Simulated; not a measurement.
# Rh2YSi2, a composed functional: a self-consistent calculation at fixed positions

Program: an electronic-structure code (development build), plane waves with its own PAW datasets. The cell is strained, with displaced atoms. It was generated, and needn't be a real material.

## Input

Lengths are in Å, energies in eV and positions fractional. Keys for the starting density, mixing and convergence are left out.

```yaml
crystal:
  lattice:
    - [-0.002509, 3.897531, -0.027771]
    - [3.925583, -0.002509, 0.04962]
    - [1.900484, 1.981681, -4.830754]
  atoms:
    - { symbol: Rh, position: [0.778603, 0.219592, 0.504592] }
    - { symbol: Rh, position: [0.230214, 0.743424, 0.524448] }
    - { symbol: "Y", position: [0.018877, 0.007748, 0.010956] }
    - { symbol: Si, position: [0.381313, 0.389047, 0.232362] }
    - { symbol: Si, position: [0.651358, 0.608329, 0.738787] }
kpoints:
  mp_grid: { grid: [3, 3, 3], shift: [0, 0, 0] }
magnetization:
  spin_polarized: false
scf:
  occupations: { method: gaussian, width: 0.1088 }
hamiltonian:
  pseudopotentials: { kind: paw }
  xc:
    exchange: pbe
    correlation: pbe
    exx: { coeff: 0.401, omega: 0.139 }
basis:
  ecutwfc: 420
```

## Result

The hybrid ran on the mesh above. Its free energy and density were then corrected to a 5×5×4 mesh, by adding the change that a PBE run showed between the two meshes.

- Free energy: -17943.6795 eV per cell, -3588.7359 eV per atom (its zero depends on the PAW datasets)
- Valence electrons: 53
- k-points at the start of the run: 14
- Spin: not polarised

Electrons near each atom are the smooth valence density's integral over a sphere (radii in Å: Rh 1.40, Y 1.40, Si 1.40). The spheres may overlap, only waves up to 11 Å⁻¹ are summed, and the values aren't ionic charges.

| Atom | Electrons |
|---|---|
| Rh 1 | 16.97 |
| Rh 2 | 16.98 |
| Y 3 | 8.94 |
| Si 4 | 4.06 |
| Si 5 | 4.64 |

Long-wave Fourier components of the smooth valence density, as its integral over the cell times exp(-iG·r), in electrons:

| h k l | d, Å | Re | Im |
|---|---|---|---|
| 0 0 1 | 4.840 | -20.1 | 2.06 |
| 0 1 0 | 3.670 | 5.62 | -0.13 |
| 1 0 1 | 3.633 | 1.45 | -0.90 |
| 0 1 1 | 3.606 | 0.76 | -1.06 |
| 1 0 0 | 3.598 | 7.85 | -0.64 |
| 1 -1 0 | 2.767 | -13.0 | 2.29 |
| 1 1 1 | 2.764 | -13.8 | -1.06 |
| 0 1 -1 | 2.524 | 4.69 | -0.03 |
| 1 0 2 | 2.503 | 5.12 | -1.10 |
| 1 0 -1 | 2.468 | 0.97 | -0.60 |
| 0 1 2 | 2.462 | 8.17 | -0.86 |
| 1 -1 1 | 2.431 | 20.7 | -4.53 |
| 0 0 2 | 2.420 | 19.7 | -3.84 |
| 1 1 0 | 2.408 | 20.9 | 0.89 |

This state isn't known to be the ground state.
